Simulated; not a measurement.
# NiBr2, revPBE0: a self-consistent calculation at fixed positions

Program: an electronic-structure code (development build), plane waves with its own PAW datasets. The cell is a known structure type with other elements put in, at an estimated volume. It was generated, and needn't be a real material.

## Input

Lengths are in Å, energies in eV and positions fractional. Keys for the starting density, mixing and convergence are left out.

```yaml
crystal:
  lattice:
    - [3.77098151, 0.0, 0.0]
    - [-1.88549076, 3.26576739, 0.0]
    - [-1.88549076, 1.08858577, 6.14132927]
  atoms:
    - { symbol: Ni, position: [0.0, 0.0, 0.0], spin: 2.0 }
    - { symbol: Br, position: [0.58913, 0.41087, 0.7674], spin: 0.0 }
    - { symbol: Br, position: [0.41087, 0.58913, 0.2326], spin: 0.0 }
kpoints:
  mp_grid: { grid: [6, 6, 3], shift: [0, 0, 0] }
magnetization:
  spin_polarized: true
scf:
  occupations: { method: fermi_dirac }
hamiltonian:
  pseudopotentials: { kind: paw }
  xc: revpbe0
basis:
  ecutwfc: 420
```

## Result

- Free energy: -11419.7667 eV per cell, -3806.5889 eV per atom (its zero depends on the PAW datasets)
- Energy extrapolated to zero smearing: -11419.7667 eV per cell
- Valence electrons: 32
- k-points at the start of the run: 34
- Spin: collinear
- Total spin moment of the cell: about 2.0 μB

Electrons near each atom are the smooth valence density's integral over a sphere (radii in Å: Ni 1.38, Br 1.40). The spheres may overlap, only waves up to 11 Å⁻¹ are summed, and the values aren't ionic charges. The spin moments are the program's own, from other spheres that don't overlap.

| Atom | Electrons | Spin moment, μB |
|---|---|---|
| Ni 1 | 17.04 | 1.67 |
| Br 2 | 6.14 | 0.14 |
| Br 3 | 6.14 | 0.14 |

Long-wave Fourier components of the smooth valence density, as its integral over the cell times exp(-iG·r), in electrons:

| h k l | d, Å | Re | Im |
|---|---|---|---|
| 0 0 1 | 6.141 | 17.7 | 0.00 |
| 1 0 0 | 3.216 | 8.38 | 0.00 |
| 0 1 0 | 3.216 | 8.38 | 0.00 |
| 1 -1 -1 | 3.216 | 8.38 | 0.00 |
| 0 1 1 | 3.078 | 16.2 | 0.00 |
| 1 0 -1 | 3.078 | 16.2 | 0.00 |
| 1 -1 0 | 3.078 | 16.2 | 0.00 |
| 0 0 2 | 3.071 | 7.81 | 0.00 |
| 1 0 1 | 2.664 | 9.86 | 0.00 |
| 0 1 -1 | 2.664 | 9.86 | 0.00 |
| 1 -1 -2 | 2.664 | 9.86 | 0.00 |
| 0 1 2 | 2.444 | 15.3 | 0.00 |
| 1 0 -2 | 2.444 | 15.3 | 0.00 |
| 1 -1 1 | 2.444 | 15.3 | 0.00 |

This state isn't known to be the ground state.
